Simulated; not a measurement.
# La2O12Ba4Ru2, PBE: a self-consistent calculation at fixed positions

Program: an electronic-structure code (development build), plane waves with its own PAW datasets. The cell is strained, with displaced atoms. It was generated, and needn't be a real material.

## Input

Lengths are in Å, energies in eV and positions fractional. Keys for the starting density, mixing and convergence are left out.

```yaml
crystal:
  lattice:
    - [-0.069438, 6.046112, -0.058841]
    - [-0.011243, -0.061555, 8.491586]
    - [5.939974, -0.066, 0.026432]
  atoms:
    - { symbol: La, position: [0.997099, 0.506869, 0.511211] }
    - { symbol: La, position: [0.506742, 0.990596, 0.999543] }
    - { symbol: O, position: [0.748896, 0.488326, 0.775445] }
    - { symbol: O, position: [0.244241, 0.954383, 0.266826] }
    - { symbol: O, position: [0.748595, 0.01083, 0.721252] }
    - { symbol: O, position: [0.271539, 0.530124, 0.219195] }
    - { symbol: O, position: [0.798225, 0.014343, 0.266003] }
    - { symbol: O, position: [0.281051, 0.547117, 0.742438] }
    - { symbol: O, position: [0.723976, 0.488399, 0.217883] }
    - { symbol: O, position: [0.222229, 0.980504, 0.734157] }
    - { symbol: Ba, position: [0.51908, 0.231272, 0.50046] }
    - { symbol: Ba, position: [0.041828, 0.743192, 0.997977] }
    - { symbol: Ba, position: [0.986007, 0.252094, 0.012261] }
    - { symbol: Ba, position: [0.474736, 0.754774, 0.477624] }
    - { symbol: Ru, position: [0.008308, 1.1e-05, 0.520677] }
    - { symbol: Ru, position: [0.52499, 0.507919, 0.02365] }
    - { symbol: O, position: [0.553994, 0.727867, 0.988885] }
    - { symbol: O, position: [0.023499, 0.209042, 0.48298] }
    - { symbol: O, position: [0.951184, 0.772025, 0.473297] }
    - { symbol: O, position: [0.470012, 0.276059, 0.983976] }
kpoints:
  mp_grid: { grid: [3, 2, 3], shift: [0.5, 0.5, 0.0] }
magnetization:
  spin_polarized: false
scf:
  occupations: { method: fermi_dirac, width: 0.0163 }
  lower_state_search: "off"
hamiltonian:
  pseudopotentials: { kind: paw }
  xc: pbe
basis:
  ecutwfc: 420
```

## Result

- Free energy: -54878.7262 eV per cell, -2743.9363 eV per atom (its zero depends on the PAW datasets)
- Energy extrapolated to zero smearing: -54878.7163 eV per cell
- Valence electrons: 166
- k-points at the start of the run: 9
- Spin: not polarised

Electrons near each atom are the smooth valence density's integral over a sphere (radii in Å: La 1.40, O 0.95, Ba 1.40, Ru 1.40). The spheres may overlap, only waves up to 11 Å⁻¹ are summed, and the values aren't ionic charges.

| Atom | Electrons |
|---|---|
| La 1 | 8.56 |
| La 2 | 8.56 |
| O 3 | 5.67 |
| O 4 | 5.67 |
| O 5 | 5.68 |
| O 6 | 5.67 |
| O 7 | 5.69 |
| O 8 | 5.67 |
| O 9 | 5.89 |
| O 10 | 5.77 |
| Ba 11 | 7.36 |
| Ba 12 | 7.42 |
| Ba 13 | 7.36 |
| Ba 14 | 7.43 |
| Ru 15 | 16.28 |
| Ru 16 | 16.40 |
| O 17 | 5.72 |
| O 18 | 5.74 |
| O 19 | 5.66 |
| O 20 | 5.62 |

Long-wave Fourier components of the smooth valence density, as the integral over the cell of the density times exp(-iG·r), in electrons:

| h k l | d, Å | Re | Im |
|---|---|---|---|
| 0 1 0 | 8.491 | 1.42 | 5.44 |
| 1 0 0 | 6.044 | 0.07 | 1.94 |
| 0 0 1 | 5.939 | 0.24 | -1.57 |
| 1 -1 0 | 4.964 | 13.5 | -1.44 |
| 1 1 0 | 4.885 | 23.7 | -3.66 |
| 0 1 1 | 4.873 | -20.1 | 2.96 |
| 0 1 -1 | 4.860 | -22.3 | -1.98 |
| 1 0 -1 | 4.285 | -35.2 | 1.14 |
| 0 2 0 | 4.245 | 34.5 | -4.09 |
| 1 0 1 | 4.189 | -35.2 | 3.93 |
| 1 -1 -1 | 3.847 | -1.04 | 0.27 |
| 1 1 -1 | 3.804 | 0.77 | -0.90 |
| 1 -1 1 | 3.771 | 1.12 | -3.11 |
| 1 1 1 | 3.742 | -1.50 | -5.68 |

This state isn't known to be the ground state.
